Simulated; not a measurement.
# K2TeBr6, a composed functional: a self-consistent calculation at fixed positions

Program: an electronic-structure code (development build), plane waves with its own PAW datasets. The cell is strained, with displaced atoms. It was generated, and needn't be a real material.

## Input

Lengths are in Å, energies in eV and positions fractional. Keys for the starting density, mixing and convergence are left out.

```yaml
crystal:
  lattice:
    - [0.033571, 5.433397, 5.559014]
    - [5.351, 0.120195, 5.47239]
    - [5.407666, 5.403439, 0.063529]
  atoms:
    - { symbol: K, position: [0.281812, 0.24383, 0.236927] }
    - { symbol: K, position: [0.733387, 0.79063, 0.751406] }
    - { symbol: Te, position: [0.032596, 0.013439, 0.978007] }
    - { symbol: Br, position: [0.750835, 0.284599, 0.21153] }
    - { symbol: Br, position: [0.284289, 0.688055, 0.250336] }
    - { symbol: Br, position: [0.274231, 0.791892, 0.707461] }
    - { symbol: Br, position: [0.690895, 0.244279, 0.771244] }
    - { symbol: Br, position: [0.237847, 0.257772, 0.747702] }
    - { symbol: Br, position: [0.756363, 0.766613, 0.232984] }
kpoints:
  mp_grid: { grid: [3, 3, 3], shift: [0.5, 0.0, 0.5] }
magnetization:
  spin_polarized: false
scf:
  occupations: { method: fermi_dirac, width: 0.1248 }
  lower_state_search: "off"
hamiltonian:
  pseudopotentials: { kind: paw }
  xc: { exchange: r2scan, correlation: pbe }
basis:
  ecutwfc: 500
```

## Result

- Free energy: -26843.6700 eV per cell, -2982.6300 eV per atom (its zero depends on the PAW datasets)
- Energy extrapolated to zero smearing: -26843.6694 eV per cell
- Valence electrons: 76
- k-points at the start of the run: 14
- Spin: not polarised

Electrons near each atom are the smooth valence density's integral over a sphere (radii in Å: K 1.40, Te 1.40, Br 1.40). The spheres may overlap, only waves up to 11 Å⁻¹ are summed, and the values aren't ionic charges.

| Atom | Electrons |
|---|---|
| K 1 | 7.79 |
| K 2 | 7.78 |
| Te 3 | 13.78 |
| Br 4 | 6.09 |
| Br 5 | 6.04 |
| Br 6 | 6.10 |
| Br 7 | 6.05 |
| Br 8 | 6.16 |
| Br 9 | 6.08 |

Long-wave Fourier components of the smooth valence density, as its integral over the cell times exp(-iG·r), in electrons:

| h k l | d, Å | Re | Im |
|---|---|---|---|
| 1 1 1 | 6.320 | 13.7 | -1.92 |
| 1 0 0 | 6.266 | 7.48 | -2.55 |
| 0 0 1 | 6.223 | 15.3 | 1.70 |
| 0 1 0 | 6.135 | 14.2 | -1.81 |
| 1 1 0 | 5.482 | 8.17 | -1.11 |
| 0 1 1 | 5.362 | 9.30 | 2.89 |
| 1 0 1 | 5.356 | 9.46 | 1.89 |
| 2 1 1 | 3.885 | 14.4 | -9.63 |
| 1 0 -1 | 3.842 | 13.7 | -0.48 |
| 1 2 1 | 3.825 | 13.5 | 1.25 |
| 1 1 2 | 3.822 | 14.8 | -3.49 |
| 0 1 -1 | 3.779 | 13.6 | -9.08 |
| 1 -1 0 | 3.758 | 14.8 | -0.21 |
| 2 2 1 | 3.319 | 8.58 | -5.30 |

This state isn't known to be the ground state.
